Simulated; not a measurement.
# OCH3, a composed functional: a self-consistent calculation at fixed positions

Program: an electronic-structure code (development build), plane waves with its own PAW datasets. The system is an isolated atom, molecule or cluster in a periodic box.

## Input

Lengths are in Å, energies in eV and positions fractional. Keys for the starting density, mixing and convergence are left out.

```yaml
crystal:
  lattice:
    - [10.799537, 0.0, 0.0]
    - [0.0, 9.465548, 0.0]
    - [0.0, 0.0, 8.978045]
  atoms:
    - { symbol: O, position: [0.442760257, 0.425014505, 0.438530328] }
    - { symbol: C, position: [0.529623284, 0.534749968, 0.457290983], spin: 1.0 }
    - { symbol: H, position: [0.37398942, 0.456259288, 0.485368112] }
    - { symbol: H, position: [0.517216215, 0.574985495, 0.561469672] }
    - { symbol: H, position: [0.62601058, 0.483398609, 0.459722148] }
kpoints:
  mp_grid: { grid: [1, 1, 1], shift: [0.0, 0.0, 0.0] }
magnetization:
  spin_polarized: true
scf:
  occupations: { method: fermi_dirac }
hamiltonian:
  pseudopotentials: { kind: paw }
  xc: { exchange: r2scan, correlation: pbe }
basis:
  ecutwfc: 500
```

## Result

- Free energy: -865.7482 eV per cell, -173.1496 eV per atom (its zero depends on the PAW datasets)
- Energy extrapolated to zero smearing: -865.7482 eV per cell
- Valence electrons: 13
- k-points at the start of the run: 1
- Spin: collinear
- Total spin moment of the cell: about 1.0 μB

Electrons near each atom are the smooth valence density's integral over a sphere (radii in Å: O 0.95, C 1.06, H 0.66). The spheres may overlap, only waves up to 11 Å⁻¹ are summed, and the values aren't ionic charges. The spin moments are the program's own, from other spheres that don't overlap.

| Atom | Electrons | Spin moment, μB |
|---|---|---|
| O 1 | 6.04 | 0.06 |
| C 2 | 4.44 | 0.14 |
| H 3 | 1.25 | 0.00 |
| H 4 | 0.99 | 0.01 |
| H 5 | 0.82 | 0.01 |

Long-wave Fourier components of the smooth valence density, as its integral over the cell times exp(-iG·r), in electrons:

| h k l | d, Å | Re | Im |
|---|---|---|---|
| 1 0 0 | 10.800 | -11.6 | -1.19 |
| 0 1 0 | 9.466 | -11.5 | -1.80 |
| 0 0 1 | 8.978 | -11.7 | -3.30 |
| 1 1 0 | 7.118 | 9.04 | 2.48 |
| 1 -1 0 | 7.118 | 11.5 | -0.59 |
| 1 0 1 | 6.904 | 9.88 | 3.99 |
| 1 0 -1 | 6.904 | 11.0 | -1.89 |
| 0 1 1 | 6.514 | 9.37 | 4.51 |
| 0 1 -1 | 6.514 | 11.3 | -1.30 |
| 1 1 1 | 5.578 | -6.80 | -4.40 |
| 1 1 -1 | 5.578 | -9.44 | 0.01 |
| 1 -1 1 | 5.578 | -10.7 | -2.43 |
| 1 -1 -1 | 5.578 | -9.91 | 3.50 |
| 2 0 0 | 5.400 | 8.25 | 2.14 |

This state isn't known to be the ground state.
